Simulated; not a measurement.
# S5NdBaCo2, a composed functional: a self-consistent calculation at fixed positions

Program: an electronic-structure code (development build), plane waves with its own PAW datasets. The cell is a known structure type with other elements put in, at an estimated volume. It was generated, and needn't be a real material.

## Input

Lengths are in Å, energies in eV and positions fractional. Keys for the starting density, mixing and convergence are left out.

```yaml
crystal:
  lattice:
    - [4.515604, 0.0, 0.0]
    - [0.0, 4.480827, 0.0]
    - [0.0, 0.0, 8.587716]
  atoms:
    - { symbol: S, position: [0.0, 0.0, 0.5] }
    - { symbol: S, position: [0.5, 0.0, 0.1971] }
    - { symbol: S, position: [0.5, 0.0, 0.8029] }
    - { symbol: S, position: [0.0, 0.5, 0.1982] }
    - { symbol: S, position: [0.0, 0.5, 0.8018] }
    - { symbol: Nd, position: [0.5, 0.5, 0.0] }
    - { symbol: Ba, position: [0.5, 0.5, 0.5] }
    - { symbol: Co, position: [0.0, 0.0, 0.2456] }
    - { symbol: Co, position: [0.0, 0.0, 0.7544] }
kpoints:
  mp_grid: { grid: [4, 4, 2], shift: [0.0, 0.5, 0.5] }
magnetization:
  spin_polarized: false
scf:
  occupations: { method: fermi_dirac }
  lower_state_search: "off"
hamiltonian:
  pseudopotentials: { kind: paw }
  xc: { exchange: rpw86, correlation: lyp }
basis:
  ecutwfc: 420
```

## Result

- Free energy: -28285.8943 eV per cell, -3142.8771 eV per atom (its zero depends on the PAW datasets)
- Energy extrapolated to zero smearing: -28285.6128 eV per cell
- Valence electrons: 88
- k-points at the start of the run: 6
- Spin: not polarised

Electrons near each atom are the smooth valence density's integral over a sphere (radii in Å: S 1.32, Nd 1.40, Ba 1.40, Co 1.39). The spheres may overlap, only waves up to 11 Å⁻¹ are summed, and the values aren't ionic charges.

| Atom | Electrons |
|---|---|
| S 1 | 5.57 |
| S 2 | 5.52 |
| S 3 | 5.52 |
| S 4 | 5.52 |
| S 5 | 5.52 |
| Nd 6 | 11.56 |
| Ba 7 | 7.35 |
| Co 8 | 16.97 |
| Co 9 | 16.97 |

Long-wave Fourier components of the smooth valence density, as its integral over the cell times exp(-iG·r), in electrons:

| h k l | d, Å | Re | Im |
|---|---|---|---|
| 0 0 1 | 8.588 | 6.44 | 0.00 |
| 1 0 0 | 4.516 | 18.1 | 0.00 |
| 0 1 0 | 4.481 | 18.1 | 0.00 |
| 0 0 2 | 4.294 | -22.8 | 0.00 |
| 1 0 1 | 3.997 | -6.79 | 0.00 |
| 1 0 -1 | 3.997 | -6.79 | 0.00 |
| 0 1 1 | 3.973 | -6.65 | 0.00 |
| 0 1 -1 | 3.973 | -6.65 | 0.00 |
| 1 1 0 | 3.181 | 27.7 | 0.00 |
| 1 -1 0 | 3.181 | 27.7 | 0.00 |
| 1 0 2 | 3.112 | -33.2 | 0.00 |
| 1 0 -2 | 3.112 | -33.2 | 0.00 |
| 0 1 2 | 3.100 | -33.0 | 0.00 |
| 0 1 -2 | 3.100 | -33.0 | 0.00 |

This state isn't known to be the ground state.
